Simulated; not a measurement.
# H2Te2I2, PBE: a self-consistent calculation at fixed positions

Program: an electronic-structure code (development build), plane waves with its own PAW datasets. The cell is a known structure type with other elements put in, at an estimated volume. It was generated, and needn't be a real material.

## Input

Lengths are in Å, energies in eV and positions fractional. Keys for the starting density, mixing and convergence are left out.

```yaml
crystal:
  lattice:
    - [7.030638, 0.0, 0.0]
    - [0.37997, 5.540087, 3.651325]
    - [-1.094216, -0.94335, 3.651325]
  atoms:
    - { symbol: H, position: [0.75337, 0.51507, 0.61913] }
    - { symbol: H, position: [0.24663, 0.48493, 0.38087] }
    - { symbol: Te, position: [0.09445, 0.25352, 0.92048] }
    - { symbol: Te, position: [0.90555, 0.74648, 0.07952] }
    - { symbol: I, position: [0.63647, 0.20036, 0.21804] }
    - { symbol: I, position: [0.36353, 0.79964, 0.78196] }
kpoints:
  mp_grid: { grid: [3, 3, 5], shift: [0.5, 0.5, 0.5] }
magnetization:
  spin_polarized: false
scf:
  occupations: { method: cold, width: 0.0651 }
  lower_state_search: "off"
hamiltonian:
  pseudopotentials: { kind: paw }
  xc: pbe
basis:
  ecutwfc: 420
```

## Result

- Free energy: -29011.9972 eV per cell, -4835.3329 eV per atom (its zero depends on the PAW datasets)
- Energy extrapolated to zero smearing: -29011.9973 eV per cell
- Valence electrons: 68
- k-points at the start of the run: 23
- Spin: not polarised

Electrons near each atom are the smooth valence density's integral over a sphere (radii in Å: H 0.66, Te 1.40, I 1.40). The spheres may overlap, only waves up to 11 Å⁻¹ are summed, and the values aren't ionic charges.

| Atom | Electrons |
|---|---|
| H 1 | 0.43 |
| H 2 | 0.43 |
| Te 3 | 13.72 |
| Te 4 | 13.72 |
| I 5 | 14.93 |
| I 6 | 14.93 |

Long-wave Fourier components of the smooth valence density, as its integral over the cell times exp(-iG·r), in electrons:

| h k l | d, Å | Re | Im |
|---|---|---|---|
| 1 0 0 | 6.674 | 3.51 | 0.00 |
| 0 1 0 | 6.277 | 6.74 | 0.00 |
| 1 1 0 | 4.964 | -0.60 | 0.00 |
| 1 -1 0 | 4.261 | -10.7 | 0.00 |
| 1 0 -1 | 3.652 | -9.55 | 0.00 |
| 0 1 1 | 3.651 | -9.56 | 0.00 |
| 0 0 1 | 3.568 | 22.2 | 0.00 |
| 1 -1 -1 | 3.565 | 22.2 | 0.00 |
| 2 0 0 | 3.337 | 3.13 | 0.00 |
| 2 1 0 | 3.151 | -37.6 | 0.00 |
| 0 2 0 | 3.139 | -35.0 | 0.00 |
| 1 2 0 | 3.022 | 5.00 | 0.00 |
| 1 1 1 | 2.933 | 17.4 | 0.00 |
| 2 0 -1 | 2.932 | 17.4 | 0.00 |

This state isn't known to be the ground state.
